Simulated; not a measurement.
# N2CaC, a composed functional: a self-consistent calculation at fixed positions

Program: an electronic-structure code (development build), plane waves with its own PAW datasets. The cell is a known structure type with other elements put in, at an estimated volume, with no exact symmetry. It was generated, and needn't be a real material.

## Input

Lengths are in Å, energies in eV and positions fractional. Keys for the starting density, mixing and convergence are left out.

```yaml
crystal:
  lattice:
    - [1.33183176, -3.76229681, 0.00033406]
    - [-0.0611151, 2.10737763, -3.26367]
    - [4.09850072, 3.65906967, 0.04053183]
  atoms:
    - { symbol: "N", position: [0.433982, 0.58223, 0.27161] }
    - { symbol: "N", position: [0.583779, 0.425767, 0.73281] }
    - { symbol: Ca, position: [0.987736, 0.98886, 0.006268] }
    - { symbol: C, position: [0.492306, 0.493111, 0.494288] }
kpoints:
  mp_grid: { grid: [5, 6, 4], shift: [0.0, 0.5, 0.0] }
magnetization:
  spin_polarized: false
scf:
  occupations: { method: fermi_dirac }
  lower_state_search: "off"
hamiltonian:
  pseudopotentials: { kind: paw }
  xc:
    exchange: { pbe: { weight: 1.0, kappa: 0.872, mu: 0.2046 } }
    correlation: pbesol
basis:
  ecutwfc: 420
```

## Result

- Free energy: -2839.2612 eV per cell, -709.8153 eV per atom (its zero depends on the PAW datasets)
- Energy extrapolated to zero smearing: -2839.2612 eV per cell
- Valence electrons: 24
- k-points at the start of the run: 60
- Spin: not polarised

Electrons near each atom are the smooth valence density's integral over a sphere (radii in Å: N 1.02, Ca 1.40, C 1.06). The spheres may overlap, only waves up to 11 Å⁻¹ are summed, and the values aren't ionic charges.

| Atom | Electrons |
|---|---|
| N 1 | 5.59 |
| N 2 | 5.41 |
| Ca 3 | 8.34 |
| C 4 | 5.82 |

Long-wave Fourier components of the smooth valence density, as the integral over the cell of the density times exp(-iG·r), in electrons:

| h k l | d, Å | Re | Im |
|---|---|---|---|
| 0 0 1 | 4.996 | 3.51 | -0.34 |
| 1 -1 -1 | 3.340 | -3.09 | 0.48 |
| 1 0 0 | 3.308 | -3.12 | 0.72 |
| 0 1 0 | 3.269 | -3.02 | 0.50 |
| 1 0 -1 | 3.145 | 12.1 | 0.51 |
| 1 -1 0 | 3.120 | 12.2 | -0.06 |
| 0 1 1 | 3.003 | 11.8 | 0.20 |
| 0 1 -1 | 2.528 | 4.37 | 0.53 |
| 1 -1 -2 | 2.526 | 4.38 | 0.28 |
| 0 0 2 | 2.498 | 0.68 | -0.08 |
| 1 0 1 | 2.486 | 4.42 | 0.49 |
| 1 0 -2 | 2.288 | 6.80 | 0.65 |
| 1 -1 1 | 2.259 | 6.68 | -0.42 |
| 0 1 2 | 2.191 | 6.39 | -0.44 |

This state isn't known to be the ground state.
